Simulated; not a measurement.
# Lu6Ga2Zn, a composed functional: a self-consistent calculation at fixed positions

Program: an electronic-structure code (development build), plane waves with its own PAW datasets. The cell is a known structure type with other elements put in, then strained and with its atoms displaced. It was generated, and needn't be a real material.

## Input

Lengths are in Å, energies in eV and positions fractional. Keys for the starting density, mixing and convergence are left out.

```yaml
crystal:
  lattice:
    - [8.009035, -0.02225, 0.011311]
    - [-4.023787, 6.774286, -0.016536]
    - [0.005827, -0.006472, 4.052069]
  atoms:
    - { symbol: Lu, position: [0.615947, 0.985399, 0.522533] }
    - { symbol: Lu, position: [0.427244, 0.377789, 0.490451] }
    - { symbol: Lu, position: [0.994571, 0.60764, 0.527042] }
    - { symbol: Ga, position: [0.337005, 0.660399, 0.002283] }
    - { symbol: Ga, position: [0.677722, 0.336549, 0.950162] }
    - { symbol: Lu, position: [0.234405, 0.003071, 0.954668] }
    - { symbol: Lu, position: [0.76211, 0.758829, 0.976859] }
    - { symbol: Lu, position: [0.005771, 0.238351, 0.025842] }
    - { symbol: Zn, position: [0.982937, 0.995991, 0.530116] }
kpoints:
  mp_grid: { grid: [3, 3, 5], shift: [0.5, 0.5, 0.0] }
magnetization:
  spin_polarized: false
scf:
  occupations: { method: fermi_dirac }
  lower_state_search: "off"
hamiltonian:
  pseudopotentials: { kind: paw }
  xc: { exchange: { pbe: 0.68, b88: 0.32 }, correlation: pbesol }
basis:
  ecutwfc: 420
```

## Result

- Free energy: -99457.5770 eV per cell, -11050.8419 eV per atom (its zero depends on the PAW datasets)
- Energy extrapolated to zero smearing: -99457.3710 eV per cell
- Valence electrons: 188
- k-points at the start of the run: 23
- Spin: not polarised

Electrons near each atom are the smooth valence density's integral over a sphere (radii in Å: Lu 1.40, Ga 1.40, Zn 1.40). The spheres may overlap, only waves up to 11 Å⁻¹ are summed, and the values aren't ionic charges.

| Atom | Electrons |
|---|---|
| Lu 1 | 22.80 |
| Lu 2 | 22.79 |
| Lu 3 | 22.81 |
| Ga 4 | 11.96 |
| Ga 5 | 12.08 |
| Lu 6 | 22.99 |
| Lu 7 | 23.03 |
| Lu 8 | 22.95 |
| Zn 9 | 11.78 |

Long-wave Fourier components of the smooth valence density, as its integral over the cell times exp(-iG·r), in electrons:

| h k l | d, Å | Re | Im |
|---|---|---|---|
| 1 -1 0 | 6.909 | 16.2 | -4.07 |
| 1 0 0 | 6.875 | 11.7 | 6.89 |
| 0 1 0 | 6.763 | 12.8 | 0.28 |
| 0 0 1 | 4.052 | 10.4 | 15.3 |
| 2 -1 0 | 4.005 | -17.7 | -1.31 |
| 1 -2 0 | 3.938 | -3.12 | 15.8 |
| 1 1 0 | 3.920 | -11.6 | 5.80 |
| 1 -1 1 | 3.501 | 23.5 | 2.43 |
| 1 0 1 | 3.492 | 12.4 | -5.33 |
| 1 0 -1 | 3.490 | 18.4 | -6.10 |
| 1 -1 -1 | 3.489 | 2.21 | 6.62 |
| 0 1 -1 | 3.481 | 16.2 | -6.82 |
| 0 1 1 | 3.471 | 4.49 | 5.87 |
| 2 -2 0 | 3.454 | -2.05 | -9.33 |

This state isn't known to be the ground state.
